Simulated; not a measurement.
# V2O6La2, PBE +U: a self-consistent calculation at fixed positions

Program: an electronic-structure code (development build), plane waves with its own PAW datasets. The cell is a known structure type with other elements put in, at an estimated volume. It was generated, and needn't be a real material.

## Input

Lengths are in Å, energies in eV and positions fractional. Keys for the starting density, mixing and convergence are left out.

```yaml
crystal:
  lattice:
    - [0.0, 4.13977793, 4.13977793]
    - [4.13977793, 0.0, 4.13977793]
    - [4.13977793, 4.13977793, 0.0]
  atoms:
    - { symbol: V, position: [0.0, 0.0, 0.0], spin: 2.0 }
    - { symbol: V, position: [0.5, 0.5, 0.5], spin: -2.0 }
    - { symbol: O, position: [0.75, 0.25, 0.25] }
    - { symbol: O, position: [0.25, 0.75, 0.75] }
    - { symbol: O, position: [0.25, 0.75, 0.25] }
    - { symbol: O, position: [0.75, 0.25, 0.75] }
    - { symbol: O, position: [0.25, 0.25, 0.75] }
    - { symbol: O, position: [0.75, 0.75, 0.25] }
    - { symbol: La, position: [0.25, 0.25, 0.25] }
    - { symbol: La, position: [0.75, 0.75, 0.75] }
kpoints:
  mp_grid: { grid: [4, 4, 4], shift: [0.0, 0.0, 0.0] }
magnetization:
  spin_polarized: true
scf:
  occupations: { method: gaussian, width: 0.0868 }
hamiltonian:
  pseudopotentials: { kind: paw }
  xc: pbe
  hubbard:
    sites: [{ species: V, l: d, u_eff: 3.91 }]
    projectors: all-electron-ortho-atomic
basis:
  ecutwfc: 420
```

## Result

- Free energy: -21736.8398 eV per cell, -2173.6840 eV per atom (its zero depends on the PAW datasets)
- Energy extrapolated to zero smearing: -21736.8398 eV per cell
- Valence electrons: 84
- k-points at the start of the run: 36 (the crystal's symmetry wasn't imposed)
- Spin: collinear
- Total spin moment of the cell: about 0.0 μB

Electrons near each atom are the smooth valence density's integral over a sphere (radii in Å: V 1.40, O 0.95, La 1.40). The spheres may overlap, only waves up to 11 Å⁻¹ are summed, and the values aren't ionic charges. The spin moments are the program's own, from other spheres that don't overlap.

| Atom | Electrons | Spin moment, μB |
|---|---|---|
| V 1 | 12.39 | 1.57 |
| V 2 | 12.39 | -1.57 |
| O 3 | 5.64 | 0.00 |
| O 4 | 5.64 | 0.00 |
| O 5 | 5.64 | 0.00 |
| O 6 | 5.64 | 0.00 |
| O 7 | 5.64 | 0.00 |
| O 8 | 5.64 | 0.00 |
| La 9 | 7.96 | 0.00 |
| La 10 | 7.96 | 0.00 |

Long-wave Fourier components of the smooth valence density, as the integral over the cell of the density times exp(-iG·r), in electrons:

| h k l | d, Å | Re | Im |
|---|---|---|---|
| 1 0 0 | 4.780 | 0.02 | 0.00 |
| 1 1 1 | 4.780 | -0.02 | 0.00 |
| 0 1 1 | 4.140 | 18.2 | 0.00 |
| 1 0 1 | 4.140 | 18.2 | 0.00 |
| 1 1 0 | 4.140 | 18.2 | 0.00 |
| 0 1 -1 | 2.927 | 14.7 | 0.00 |
| 1 0 -1 | 2.927 | 14.8 | 0.00 |
| 1 1 2 | 2.927 | 14.8 | 0.00 |
| 1 2 1 | 2.927 | 14.8 | 0.00 |
| 1 -1 0 | 2.927 | 14.8 | 0.00 |
| 2 1 1 | 2.927 | 14.9 | 0.00 |
| 1 1 -1 | 2.496 | 0.05 | 0.00 |
| 1 2 0 | 2.496 | -0.05 | 0.00 |
| 1 2 2 | 2.496 | -0.11 | 0.00 |

This state isn't known to be the ground state.
